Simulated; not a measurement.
# O2Pa2Br6, PBE: a self-consistent calculation at fixed positions

Program: an electronic-structure code (development build), plane waves with its own PAW datasets. The cell matches entry 2106490 of the Crystallography Open Database, at 1.021 times its volume per atom.

## Input

Lengths are in Å, energies in eV and positions fractional. Keys for the starting density, mixing and convergence are left out.

```yaml
crystal:
  lattice:
    - [0.0, 3.897654, 0.0]
    - [8.51372, -1.948827, 0.0]
    - [3.773102, 0.0, -8.607622]
  atoms:
    - { symbol: O, position: [0.731, 0.462, 0.579] }
    - { symbol: O, position: [0.269, 0.538, 0.421] }
    - { symbol: Pa, position: [0.196, 0.392, 0.6849] }
    - { symbol: Pa, position: [0.804, 0.608, 0.3151] }
    - { symbol: Br, position: [0.33, 0.66, 0.7505] }
    - { symbol: Br, position: [0.67, 0.34, 0.2495] }
    - { symbol: Br, position: [0.6169, 0.2338, 0.9341] }
    - { symbol: Br, position: [0.3831, 0.7662, 0.0659] }
    - { symbol: Br, position: [0.0479, 0.0958, 0.6497] }
    - { symbol: Br, position: [0.9521, 0.9042, 0.3503] }
kpoints:
  mp_grid: { grid: [5, 3, 2], shift: [0.5, 0.5, 0.0] }
magnetization:
  spin_polarized: false
scf:
  occupations: { method: fermi_dirac }
  lower_state_search: "off"
hamiltonian:
  pseudopotentials: { kind: paw }
  xc: pbe
basis:
  ecutwfc: 420
```

## Result

- Free energy: -45145.0981 eV per cell, -4514.5098 eV per atom (its zero depends on the PAW datasets)
- Energy extrapolated to zero smearing: -45145.0979 eV per cell
- Valence electrons: 80
- k-points at the start of the run: 16
- Spin: not polarised

Electrons near each atom are the smooth valence density's integral over a sphere (radii in Å: O 0.95, Pa 1.40, Br 1.40). The spheres may overlap, only waves up to 11 Å⁻¹ are summed, and the values aren't ionic charges.

| Atom | Electrons |
|---|---|
| O 1 | 5.81 |
| O 2 | 5.81 |
| Pa 3 | 9.87 |
| Pa 4 | 9.87 |
| Br 5 | 6.13 |
| Br 6 | 6.13 |
| Br 7 | 6.09 |
| Br 8 | 6.09 |
| Br 9 | 6.09 |
| Br 10 | 6.09 |

Long-wave Fourier components of the smooth valence density, as its integral over the cell times exp(-iG·r), in electrons:

| h k l | d, Å | Re | Im |
|---|---|---|---|
| 0 0 1 | 8.608 | -15.0 | 0.00 |
| 0 1 0 | 7.798 | -23.2 | 0.00 |
| 0 1 1 | 7.457 | 25.2 | 0.00 |
| 0 1 -1 | 4.885 | -0.64 | 0.00 |
| 0 1 2 | 4.637 | -1.37 | 0.00 |
| 0 0 2 | 4.304 | -10.4 | 0.00 |
| 0 2 1 | 4.250 | -18.9 | 0.00 |
| 0 2 0 | 3.899 | 3.31 | 0.00 |
| 1 0 0 | 3.781 | 0.99 | 0.00 |
| 1 -1 0 | 3.781 | 0.99 | 0.00 |
| 0 2 2 | 3.729 | 7.29 | 0.00 |
| 1 0 1 | 3.593 | 2.35 | 0.00 |
| 1 -1 -1 | 3.593 | 2.35 | 0.00 |
| 1 0 -1 | 3.344 | -19.8 | 0.00 |

This state isn't known to be the ground state.
